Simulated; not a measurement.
# NaBr3, PBE: a self-consistent calculation at fixed positions

Program: an electronic-structure code (development build), plane waves with its own PAW datasets. The system is an isolated atom, molecule or cluster in a periodic box.

## Input

Lengths are in Å, energies in eV and positions fractional. Keys for the starting density, mixing and convergence are left out.

```yaml
crystal:
  lattice:
    - [16.479497, 0.0, 0.0]
    - [0.0, 16.479497, 0.0]
    - [0.0, 0.0, 16.479497]
  atoms:
    - { symbol: Na, position: [0.5, 0.5, 0.5] }
    - { symbol: Br, position: [0.650526524, 0.5, 0.561838827] }
    - { symbol: Br, position: [0.424736738, 0.630359794, 0.561838827] }
    - { symbol: Br, position: [0.424736738, 0.369640206, 0.561838827] }
kpoints:
  mp_grid: { grid: [1, 1, 1], shift: [0.0, 0.0, 0.0] }
magnetization:
  spin_polarized: false
scf:
  occupations: { method: gaussian, width: 0.0824 }
  lower_state_search: "off"
hamiltonian:
  pseudopotentials: { kind: paw }
  xc: pbe
basis:
  ecutwfc: 420
```

## Result

- Free energy: -9835.8103 eV per cell, -2458.9526 eV per atom (its zero depends on the PAW datasets)
- Energy extrapolated to zero smearing: -9835.7430 eV per cell
- Valence electrons: 30
- k-points at the start of the run: 1
- Spin: not polarised

Electrons near each atom are the smooth valence density's integral over a sphere (radii in Å: Na 1.40, Br 1.40). The spheres may overlap, only waves up to 11 Å⁻¹ are summed, and the values aren't ionic charges.

| Atom | Electrons |
|---|---|
| Na 1 | 8.31 |
| Br 2 | 5.85 |
| Br 3 | 5.85 |
| Br 4 | 5.85 |

Long-wave Fourier components of the smooth valence density, as its integral over the cell times exp(-iG·r), in electrons:

| h k l | d, Å | Re | Im |
|---|---|---|---|
| 0 0 1 | 16.480 | -27.7 | 7.92 |
| 0 1 0 | 16.480 | -24.8 | 0.00 |
| 1 0 0 | 16.480 | -24.8 | -0.69 |
| 0 1 1 | 11.653 | 23.1 | -6.06 |
| 0 1 -1 | 11.653 | 23.1 | 6.06 |
| 1 0 1 | 11.653 | 23.3 | -5.44 |
| 1 0 -1 | 11.653 | 22.8 | 6.68 |
| 1 1 0 | 11.653 | 20.5 | -1.26 |
| 1 -1 0 | 11.653 | 20.5 | -1.26 |
| 1 1 1 | 9.514 | -18.7 | 5.62 |
| 1 1 -1 | 9.514 | -19.6 | -3.35 |
| 1 -1 1 | 9.514 | -18.7 | 5.62 |
| 1 -1 -1 | 9.514 | -19.6 | -3.35 |
| 0 0 2 | 8.240 | 21.7 | -13.3 |

This state isn't known to be the ground state.
